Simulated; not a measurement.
# NiV2Se4, a composed functional: a self-consistent calculation at fixed positions

Program: an electronic-structure code (development build), plane waves with its own PAW datasets. The cell is strained, with displaced atoms. It was generated, and needn't be a real material.

## Input

Lengths are in Å, energies in eV and positions fractional. Keys for the starting density, mixing and convergence are left out.

```yaml
crystal:
  lattice:
    - [-0.00592, 3.428841, -0.023331]
    - [6.477617, -1.725564, 0.034046]
    - [2.752532, 0.032445, -5.473867]
  atoms:
    - { symbol: Ni, position: [0.002443, 0.004248, 0.993617] }
    - { symbol: V, position: [0.75015, 0.480565, 0.305483] }
    - { symbol: V, position: [0.268305, 0.516405, 0.708738] }
    - { symbol: Se, position: [0.638189, 0.283835, 0.018035] }
    - { symbol: Se, position: [0.345053, 0.716713, 0.978042] }
    - { symbol: Se, position: [0.109882, 0.226212, 0.551133] }
    - { symbol: Se, position: [0.898288, 0.7852, 0.448379] }
kpoints:
  mp_grid: { grid: [6, 3, 4], shift: [0.0, 0.5, 0.0] }
magnetization:
  spin_polarized: false
scf:
  occupations: { method: fermi_dirac }
  lower_state_search: "off"
hamiltonian:
  pseudopotentials: { kind: paw }
  xc: { exchange: r2scan, correlation: pbesol }
basis:
  ecutwfc: 500
```

## Result

- Free energy: -33632.1413 eV per cell, -4804.5916 eV per atom (its zero depends on the PAW datasets)
- Energy extrapolated to zero smearing: -33632.0468 eV per cell
- Valence electrons: 108
- k-points at the start of the run: 38
- Spin: not polarised

Electrons near each atom are the smooth valence density's integral over a sphere (radii in Å: Ni 1.38, V 1.40, Se 1.40). The spheres may overlap, only waves up to 11 Å⁻¹ are summed, and the values aren't ionic charges.

| Atom | Electrons |
|---|---|
| Ni 1 | 17.57 |
| V 2 | 12.39 |
| V 3 | 12.39 |
| Se 4 | 15.27 |
| Se 5 | 15.25 |
| Se 6 | 15.36 |
| Se 7 | 15.28 |

Long-wave Fourier components of the smooth valence density, as its integral over the cell times exp(-iG·r), in electrons:

| h k l | d, Å | Re | Im |
|---|---|---|---|
| 0 1 0 | 5.794 | -6.60 | -0.82 |
| 0 0 1 | 5.483 | 10.9 | 1.26 |
| 0 1 1 | 5.348 | 15.1 | -0.16 |
| 0 1 -1 | 3.312 | 8.17 | -0.10 |
| 1 -1 0 | 3.296 | 15.5 | -0.41 |
| 1 0 0 | 3.280 | 17.3 | -1.36 |
| 0 2 1 | 3.224 | 15.9 | -1.92 |
| 0 1 2 | 3.062 | 8.83 | -0.36 |
| 1 0 1 | 3.005 | 6.79 | -1.76 |
| 1 -1 -1 | 2.979 | 6.73 | -1.37 |
| 0 2 0 | 2.897 | -10.1 | 1.08 |
| 0 0 2 | 2.741 | 36.6 | 2.74 |
| 1 -1 1 | 2.693 | -35.0 | 1.08 |
| 0 2 2 | 2.674 | -36.2 | 2.34 |

This state isn't known to be the ground state.
